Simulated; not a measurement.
# Tl2Ca4F2O6, PBE: a self-consistent calculation at fixed positions

Program: an electronic-structure code (development build), plane waves with its own PAW datasets. The cell is a known structure type with other elements put in, at an estimated volume. It was generated, and needn't be a real material.

## Input

Lengths are in Å, energies in eV and positions fractional. Keys for the starting density, mixing and convergence are left out.

```yaml
crystal:
  lattice:
    - [3.727267, 0.0, 0.0]
    - [-1.863633, 3.227909, 0.0]
    - [0.0, 0.0, 17.881198]
  atoms:
    - { symbol: Tl, position: [0.66667, 0.33333, 0.75] }
    - { symbol: Tl, position: [0.33333, 0.66667, 0.25] }
    - { symbol: Ca, position: [0.33333, 0.66667, 0.60842] }
    - { symbol: Ca, position: [0.66667, 0.33333, 0.10842] }
    - { symbol: Ca, position: [0.33333, 0.66667, 0.89158] }
    - { symbol: Ca, position: [0.66667, 0.33333, 0.39158] }
    - { symbol: F, position: [0.0, 0.0, 0.5] }
    - { symbol: F, position: [0.0, 0.0, 0.0] }
    - { symbol: O, position: [0.66667, 0.33333, 0.6353] }
    - { symbol: O, position: [0.33333, 0.66667, 0.1353] }
    - { symbol: O, position: [0.66667, 0.33333, 0.8647] }
    - { symbol: O, position: [0.33333, 0.66667, 0.3647] }
    - { symbol: O, position: [0.33333, 0.66667, 0.75] }
    - { symbol: O, position: [0.66667, 0.33333, 0.25] }
kpoints:
  mp_grid: { grid: [6, 6, 1], shift: [0.0, 0.0, 0.5] }
magnetization:
  spin_polarized: false
scf:
  occupations: { method: fermi_dirac }
  lower_state_search: "off"
hamiltonian:
  pseudopotentials: { kind: paw }
  xc: pbe
basis:
  ecutwfc: 420
```

## Result

- Free energy: -35186.9684 eV per cell, -2513.3549 eV per atom (its zero depends on the PAW datasets)
- Energy extrapolated to zero smearing: -35186.9684 eV per cell
- Valence electrons: 116
- k-points at the start of the run: 7
- Spin: not polarised

Electrons near each atom are the smooth valence density's integral over a sphere (radii in Å: Tl 1.40, Ca 1.40, F 0.96, O 0.95). The spheres may overlap, only waves up to 11 Å⁻¹ are summed, and the values aren't ionic charges.

| Atom | Electrons |
|---|---|
| Tl 1 | 11.74 |
| Tl 2 | 11.74 |
| Ca 3 | 8.67 |
| Ca 4 | 8.67 |
| Ca 5 | 8.67 |
| Ca 6 | 8.67 |
| F 7 | 6.64 |
| F 8 | 6.64 |
| O 9 | 5.74 |
| O 10 | 5.74 |
| O 11 | 5.74 |
| O 12 | 5.74 |
| O 13 | 5.73 |
| O 14 | 5.73 |

Long-wave Fourier components of the smooth valence density, as its integral over the cell times exp(-iG·r), in electrons:

| h k l | d, Å | Re | Im |
|---|---|---|---|
| 0 0 2 | 8.941 | -17.2 | 0.00 |
| 0 0 4 | 4.470 | -5.54 | 0.00 |
| 0 1 0 | 3.228 | -22.3 | 0.00 |
| 1 -1 0 | 3.228 | -22.3 | 0.00 |
| 1 0 0 | 3.228 | -22.3 | 0.00 |
| 0 1 1 | 3.177 | 3.90 | 0.00 |
| 0 1 -1 | 3.177 | -3.90 | 0.00 |
| 1 -1 1 | 3.177 | 3.90 | 0.00 |
| 1 -1 -1 | 3.177 | -3.90 | 0.00 |
| 1 0 1 | 3.177 | -3.90 | 0.00 |
| 1 0 -1 | 3.177 | 3.90 | 0.00 |
| 1 -1 2 | 3.036 | 21.7 | 0.00 |
| 1 -1 -2 | 3.036 | 21.7 | 0.00 |
| 0 1 2 | 3.036 | 21.7 | 0.00 |

This state isn't known to be the ground state.
